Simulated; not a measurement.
# Bi4I4S4, PBE: a self-consistent calculation at fixed positions

Program: an electronic-structure code (development build), plane waves with its own PAW datasets. The cell is a known structure type with other elements put in, then strained and with its atoms displaced. It was generated, and needn't be a real material.

## Input

Lengths are in Å, energies in eV and positions fractional. Keys for the starting density, mixing and convergence are left out.

```yaml
crystal:
  lattice:
    - [8.896307, 0.338109, 0.166699]
    - [0.164084, 4.167826, 0.158037]
    - [0.202683, 0.395943, 10.799564]
  atoms:
    - { symbol: Bi, position: [0.856607, 0.24965, 0.357136] }
    - { symbol: Bi, position: [0.62589, 0.722499, 0.868374] }
    - { symbol: Bi, position: [0.366539, 0.257712, 0.121332] }
    - { symbol: Bi, position: [0.139288, 0.814228, 0.616331] }
    - { symbol: I, position: [0.010729, 0.749464, 0.175447] }
    - { symbol: I, position: [0.474919, 0.271972, 0.659932] }
    - { symbol: I, position: [0.512396, 0.783373, 0.325516] }
    - { symbol: I, position: [0.992566, 0.207436, 0.83241] }
    - { symbol: S, position: [0.192688, 0.246353, 0.461687] }
    - { symbol: S, position: [0.348357, 0.74711, 0.940029] }
    - { symbol: S, position: [0.67276, 0.284185, 0.066544] }
    - { symbol: S, position: [0.81879, 0.782857, 0.543877] }
kpoints:
  mp_grid: { grid: [2, 4, 2], shift: [0.0, 0.5, 0.5] }
magnetization:
  spin_polarized: false
scf:
  occupations: { method: fermi_dirac }
  lower_state_search: "off"
hamiltonian:
  pseudopotentials: { kind: paw }
  xc: pbe
basis:
  ecutwfc: 420
```

## Result

- Free energy: -83248.8976 eV per cell, -6937.4081 eV per atom (its zero depends on the PAW datasets)
- Energy extrapolated to zero smearing: -83248.8958 eV per cell
- Valence electrons: 152
- k-points at the start of the run: 8
- Spin: not polarised

Electrons near each atom are the smooth valence density's integral over a sphere (radii in Å: Bi 1.40, I 1.40, S 1.32). The spheres may overlap, only waves up to 11 Å⁻¹ are summed, and the values aren't ionic charges.

| Atom | Electrons |
|---|---|
| Bi 1 | 12.52 |
| Bi 2 | 12.59 |
| Bi 3 | 12.56 |
| Bi 4 | 12.64 |
| I 5 | 15.07 |
| I 6 | 15.03 |
| I 7 | 15.04 |
| I 8 | 15.06 |
| S 9 | 5.24 |
| S 10 | 5.21 |
| S 11 | 5.11 |
| S 12 | 5.09 |

Long-wave Fourier components of the smooth valence density, as its integral over the cell times exp(-iG·r), in electrons:

| h k l | d, Å | Re | Im |
|---|---|---|---|
| 0 0 1 | 10.772 | -0.85 | -2.05 |
| 1 0 0 | 8.872 | -2.75 | -1.55 |
| 1 0 1 | 6.963 | 0.68 | 0.56 |
| 1 0 -1 | 6.740 | -6.51 | 2.30 |
| 0 0 2 | 5.386 | -17.0 | -1.34 |
| 1 0 2 | 4.673 | -29.5 | -2.76 |
| 1 0 -2 | 4.538 | 25.0 | -4.26 |
| 2 0 0 | 4.436 | 36.5 | 2.18 |
| 2 0 1 | 4.151 | 21.1 | 0.96 |
| 0 1 0 | 4.150 | 5.97 | -0.63 |
| 2 0 -1 | 4.055 | -13.3 | -0.05 |
| 0 1 1 | 3.971 | 5.21 | 1.12 |
| 1 1 0 | 3.873 | 5.41 | -3.50 |
| 0 1 -1 | 3.782 | -14.4 | -1.39 |

This state isn't known to be the ground state.
